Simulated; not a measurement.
# Li2S2O6F2, a composed functional: a self-consistent calculation at fixed positions

Program: an electronic-structure code (development build), plane waves with its own PAW datasets. The cell is a known structure type with other elements put in, at an estimated volume, with no exact symmetry. It was generated, and needn't be a real material.

## Input

Lengths are in Å, energies in eV and positions fractional. Keys for the starting density, mixing and convergence are left out.

```yaml
crystal:
  lattice:
    - [4.1728914, 3.80632064, -0.01502926]
    - [4.16668765, -3.79936795, 0.02995437]
    - [-0.0087035, 0.02939887, -4.84956829]
  atoms:
    - { symbol: Li, position: [0.192116, 0.804164, 0.009144] }
    - { symbol: Li, position: [0.806934, 0.19708, 0.00595] }
    - { symbol: S, position: [0.288247, 0.287187, 0.727161] }
    - { symbol: S, position: [0.704617, 0.706006, 0.274074] }
    - { symbol: O, position: [0.531985, 0.215267, 0.786304] }
    - { symbol: O, position: [0.780907, 0.465225, 0.215074] }
    - { symbol: O, position: [0.465002, 0.788163, 0.213498] }
    - { symbol: O, position: [0.210711, 0.527901, 0.773309] }
    - { symbol: F, position: [0.268183, 0.27092, 0.417179] }
    - { symbol: F, position: [0.725964, 0.735059, 0.577732] }
    - { symbol: O, position: [0.132347, 0.128773, 0.821603] }
    - { symbol: O, position: [0.867757, 0.86314, 0.170681] }
kpoints:
  mp_grid: { grid: [3, 3, 4], shift: [0.0, 0.0, 0.0] }
magnetization:
  spin_polarized: false
scf:
  occupations: { method: fermi_dirac }
  lower_state_search: "off"
hamiltonian:
  pseudopotentials: { kind: paw }
  xc: { exchange: { b88: 0.84, rpbe: 0.16 }, correlation: lyp }
basis:
  ecutwfc: 420
```

## Result

- Free energy: -7261.3366 eV per cell, -605.1114 eV per atom (its zero depends on the PAW datasets)
- Energy extrapolated to zero smearing: -7261.3366 eV per cell
- Valence electrons: 68
- k-points at the start of the run: 19
- Spin: not polarised

Electrons near each atom are the smooth valence density's integral over a sphere (radii in Å: Li 1.40, S 1.32, O 0.95, F 0.96). The spheres may overlap, only waves up to 11 Å⁻¹ are summed, and the values aren't ionic charges.

| Atom | Electrons |
|---|---|
| Li 1 | 3.60 |
| Li 2 | 3.66 |
| S 3 | 11.20 |
| S 4 | 11.10 |
| O 5 | 6.02 |
| O 6 | 6.05 |
| O 7 | 6.03 |
| O 8 | 6.06 |
| F 9 | 6.89 |
| F 10 | 6.91 |
| O 11 | 6.10 |
| O 12 | 6.05 |

Long-wave Fourier components of the smooth valence density, as its integral over the cell times exp(-iG·r), in electrons:

| h k l | d, Å | Re | Im |
|---|---|---|---|
| 1 0 0 | 5.624 | -3.23 | -0.13 |
| 0 1 0 | 5.615 | -2.97 | -0.11 |
| 0 0 1 | 4.849 | 1.81 | -0.19 |
| 1 1 0 | 4.170 | -14.9 | -0.25 |
| 1 -1 0 | 3.803 | 16.5 | 0.06 |
| 0 1 -1 | 3.691 | -9.81 | -0.18 |
| 1 0 1 | 3.684 | 18.4 | 0.73 |
| 1 0 -1 | 3.661 | -9.89 | 0.15 |
| 0 1 1 | 3.650 | 18.6 | 0.21 |
| 1 1 -1 | 3.167 | 24.3 | 0.27 |
| 1 1 1 | 3.156 | 2.21 | -0.47 |
| 1 -1 1 | 3.010 | -10.6 | -0.62 |
| 1 -1 -1 | 2.975 | -9.95 | -0.97 |
| 2 0 0 | 2.812 | -16.8 | -0.79 |

This state isn't known to be the ground state.
